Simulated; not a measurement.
# NbIr3, a composed functional: a self-consistent calculation at fixed positions

Program: an electronic-structure code (development build), plane waves with its own PAW datasets. The cell is a known structure type with other elements put in, at an estimated volume. It was generated, and needn't be a real material.

## Input

Lengths are in Å, energies in eV and positions fractional. Keys for the starting density, mixing and convergence are left out.

```yaml
crystal:
  lattice:
    - [3.8254, 0.0, 0.0]
    - [0.0, 3.8254, 0.0]
    - [0.0, 0.0, 3.8254]
  atoms:
    - { symbol: Nb, position: [0.0, 0.0, 0.0], spin: 1.0 }
    - { symbol: Ir, position: [0.0, 0.5, 0.5], spin: 1.0 }
    - { symbol: Ir, position: [0.5, 0.0, 0.5], spin: -1.0 }
    - { symbol: Ir, position: [0.5, 0.5, 0.0], spin: -1.0 }
kpoints:
  mp_grid: { grid: [3, 3, 3], shift: [0, 0, 0] }
magnetization:
  spin_polarized: true
scf:
  occupations: { method: fermi_dirac }
hamiltonian:
  pseudopotentials: { kind: paw }
  xc: { exchange: pbesol, correlation: pbesol, exx: { coeff: 0.158 } }
basis:
  ecutwfc: 420
```

## Result

The hybrid ran on the mesh above. Its free energy and density were then corrected to a 5×5×5 mesh, by adding the change that a PBEsol run showed between the two meshes.

- Free energy: -39976.2576 eV per cell, -9994.0644 eV per atom (its zero depends on the PAW datasets)
- Valence electrons: 64
- k-points at the start of the run: 6
- Spin: collinear
- Total spin moment of the cell: about 0.3 μB

Electrons near each atom are the smooth valence density's integral over a sphere (radii in Å: Nb 1.40, Ir 1.40). The spheres may overlap, only waves up to 11 Å⁻¹ are summed, and the values aren't ionic charges. The spin moments are the program's own, from other spheres that don't overlap.

| Atom | Electrons | Spin moment, μB |
|---|---|---|
| Nb 1 | 11.72 | -0.03 |
| Ir 2 | 16.41 | 0.13 |
| Ir 3 | 16.41 | 0.09 |
| Ir 4 | 16.41 | 0.09 |

Long-wave Fourier components of the smooth valence density, as its integral over the cell times exp(-iG·r), in electrons:

| h k l | d, Å | Re | Im |
|---|---|---|---|
| 0 0 1 | 3.825 | -3.62 | 0.00 |
| 0 1 0 | 3.825 | -3.62 | 0.00 |
| 1 0 0 | 3.825 | -3.62 | 0.00 |
| 0 1 1 | 2.705 | -2.96 | 0.00 |
| 0 1 -1 | 2.705 | -2.96 | 0.00 |
| 1 0 1 | 2.705 | -2.96 | 0.00 |
| 1 0 -1 | 2.705 | -2.96 | 0.00 |
| 1 1 0 | 2.705 | -2.96 | 0.00 |
| 1 -1 0 | 2.705 | -2.96 | 0.00 |
| 1 1 1 | 2.209 | 24.4 | 0.00 |
| 1 1 -1 | 2.209 | 24.4 | 0.00 |
| 1 -1 1 | 2.209 | 24.4 | 0.00 |
| 1 -1 -1 | 2.209 | 24.4 | 0.00 |
| 0 0 2 | 1.913 | 18.9 | 0.00 |

This state isn't known to be the ground state.
